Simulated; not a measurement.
# Ru2Te4Ba2, a composed functional +U: a self-consistent calculation at fixed positions

Program: an electronic-structure code (development build), plane waves with its own PAW datasets. The cell is a known structure type with other elements put in, at an estimated volume. It was generated, and needn't be a real material.

## Input

Lengths are in Å, energies in eV and positions fractional. Keys for the starting density, mixing and convergence are left out.

```yaml
crystal:
  lattice:
    - [3.4708766, 5.57278551, 0.0]
    - [3.4708766, -5.57278551, 0.0]
    - [0.0, 0.0, -5.73027741]
  atoms:
    - { symbol: Ru, position: [0.0, 0.0, 0.0] }
    - { symbol: Ru, position: [0.0, 0.0, 0.5] }
    - { symbol: Te, position: [0.333, 0.167, 0.75] }
    - { symbol: Te, position: [0.667, 0.833, 0.25] }
    - { symbol: Te, position: [0.167, 0.333, 0.25] }
    - { symbol: Te, position: [0.833, 0.667, 0.75] }
    - { symbol: Ba, position: [0.344, 0.656, 0.75] }
    - { symbol: Ba, position: [0.656, 0.344, 0.25] }
kpoints:
  mp_grid: { grid: [3, 3, 3], shift: [0.5, 0.5, 0.0] }
magnetization:
  spin_polarized: false
scf:
  occupations: { method: fermi_dirac, width: 0.0126 }
  lower_state_search: "off"
hamiltonian:
  pseudopotentials: { kind: paw }
  xc: { exchange: { b88: 0.28, pbe: 0.72 }, correlation: pbe }
  hubbard:
    projectors: all-electron-ortho-atomic
    sites: [{ species: Ru, l: d, u_eff: 3.28 }]
basis:
  ecutwfc: 420
```

## Result

- Free energy: -51619.2124 eV per cell, -6452.4015 eV per atom (its zero depends on the PAW datasets)
- Energy extrapolated to zero smearing: -51619.2116 eV per cell
- Valence electrons: 116
- k-points at the start of the run: 8
- Spin: not polarised

Electrons near each atom are the smooth valence density's integral over a sphere (radii in Å: Ru 1.40, Te 1.40, Ba 1.40). The spheres may overlap, only waves up to 11 Å⁻¹ are summed, and the values aren't ionic charges.

| Atom | Electrons |
|---|---|
| Ru 1 | 15.72 |
| Ru 2 | 15.72 |
| Te 3 | 14.46 |
| Te 4 | 14.46 |
| Te 5 | 14.46 |
| Te 6 | 14.46 |
| Ba 7 | 7.44 |
| Ba 8 | 7.44 |

Eigenvalues of the Hubbard occupation matrices (for one spin):

- Ru 1 4d: 0.59 0.62 0.86 0.91 0.94
- Ru 2 4d: 0.59 0.62 0.86 0.91 0.94

Long-wave Fourier components of the smooth valence density, as its integral over the cell times exp(-iG·r), in electrons:

| h k l | d, Å | Re | Im |
|---|---|---|---|
| 0 1 0 | 5.892 | 20.0 | 0.00 |
| 1 0 0 | 5.892 | 20.0 | 0.00 |
| 1 -1 0 | 5.573 | 49.2 | 0.00 |
| 0 1 1 | 4.108 | -8.78 | 0.00 |
| 0 1 -1 | 4.108 | 8.78 | 0.00 |
| 1 0 1 | 4.108 | 8.78 | 0.00 |
| 1 0 -1 | 4.108 | -8.78 | 0.00 |
| 1 -1 1 | 3.995 | 30.2 | 0.00 |
| 1 -1 -1 | 3.995 | -30.2 | 0.00 |
| 1 1 0 | 3.471 | -11.6 | 0.00 |
| 1 -2 0 | 3.276 | 28.4 | 0.00 |
| 2 -1 0 | 3.276 | 28.4 | 0.00 |
| 0 2 0 | 2.946 | -1.97 | 0.00 |
| 2 0 0 | 2.946 | -1.97 | 0.00 |

This state isn't known to be the ground state.
